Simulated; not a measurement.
# In2Li4Au2, LDA: a self-consistent calculation at fixed positions

Program: an electronic-structure code (development build), plane waves with its own PAW datasets. The cell is a slab in vacuum. It was generated, and needn't be a real material.

## Input

Lengths are in Å, energies in eV and positions fractional. Keys for the starting density, mixing and convergence are left out.

```yaml
crystal:
  lattice:
    - [4.598998, 0.0, 0.0]
    - [2.422494, 3.945879, 0.0]
    - [0.0, 0.0, 16.703504]
  atoms:
    - { symbol: In, position: [0.143958, 0.135272, 0.069928] }
    - { symbol: In, position: [0.530561, 0.427487, 0.291464] }
    - { symbol: Li, position: [0.510914, 0.403045, 0.145822] }
    - { symbol: Li, position: [0.933653, 0.767913, 0.366015] }
    - { symbol: Au, position: [0.800342, 0.79896, 0.033944] }
    - { symbol: Au, position: [0.225204, 0.070678, 0.260969] }
    - { symbol: Li, position: [0.853275, 0.792101, 0.201794] }
    - { symbol: Li, position: [0.164087, 0.125103, 0.41865] }
kpoints:
  mp_grid: { grid: [5, 5, 1], shift: [0.0, 0.0, 0.0] }
magnetization:
  spin_polarized: false
scf:
  occupations: { method: fermi_dirac }
  lower_state_search: "off"
hamiltonian:
  pseudopotentials: { kind: paw }
  xc: lda
basis:
  ecutwfc: 420
```

## Result

- Free energy: -37451.6266 eV per cell, -4681.4533 eV per atom (its zero depends on the PAW datasets)
- Energy extrapolated to zero smearing: -37451.5889 eV per cell
- Valence electrons: 76
- k-points at the start of the run: 13
- Spin: not polarised

Electrons near each atom are the smooth valence density's integral over a sphere (radii in Å: In 1.40, Li 1.40, Au 1.40). The spheres may overlap, only waves up to 11 Å⁻¹ are summed, and the values aren't ionic charges.

| Atom | Electrons |
|---|---|
| In 1 | 11.52 |
| In 2 | 11.69 |
| Li 3 | 2.76 |
| Li 4 | 2.63 |
| Au 5 | 17.82 |
| Au 6 | 17.94 |
| Li 7 | 2.78 |
| Li 8 | 2.48 |

Long-wave Fourier components of the smooth valence density, as its integral over the cell times exp(-iG·r), in electrons:

| h k l | d, Å | Re | Im |
|---|---|---|---|
| 0 0 1 | 16.703 | 23.4 | -49.0 |
| 0 0 2 | 8.352 | -6.17 | -7.25 |
| 0 0 3 | 5.568 | 24.7 | 0.32 |
| 0 0 4 | 4.176 | 22.4 | -28.2 |
| 1 1 0 | 4.027 | -8.94 | -9.27 |
| 0 1 0 | 3.946 | 15.4 | -2.12 |
| 1 0 0 | 3.919 | 5.24 | -5.06 |
| 1 1 1 | 3.915 | -23.6 | 0.89 |
| 1 1 -1 | 3.915 | -2.89 | 2.70 |
| 0 1 1 | 3.840 | 0.40 | -0.16 |
| 0 1 -1 | 3.840 | 16.7 | 16.4 |
| 1 0 1 | 3.816 | -2.41 | 10.2 |
| 1 0 -1 | 3.816 | 19.2 | 6.92 |
| 1 1 2 | 3.627 | -15.0 | 17.3 |

This state isn't known to be the ground state.
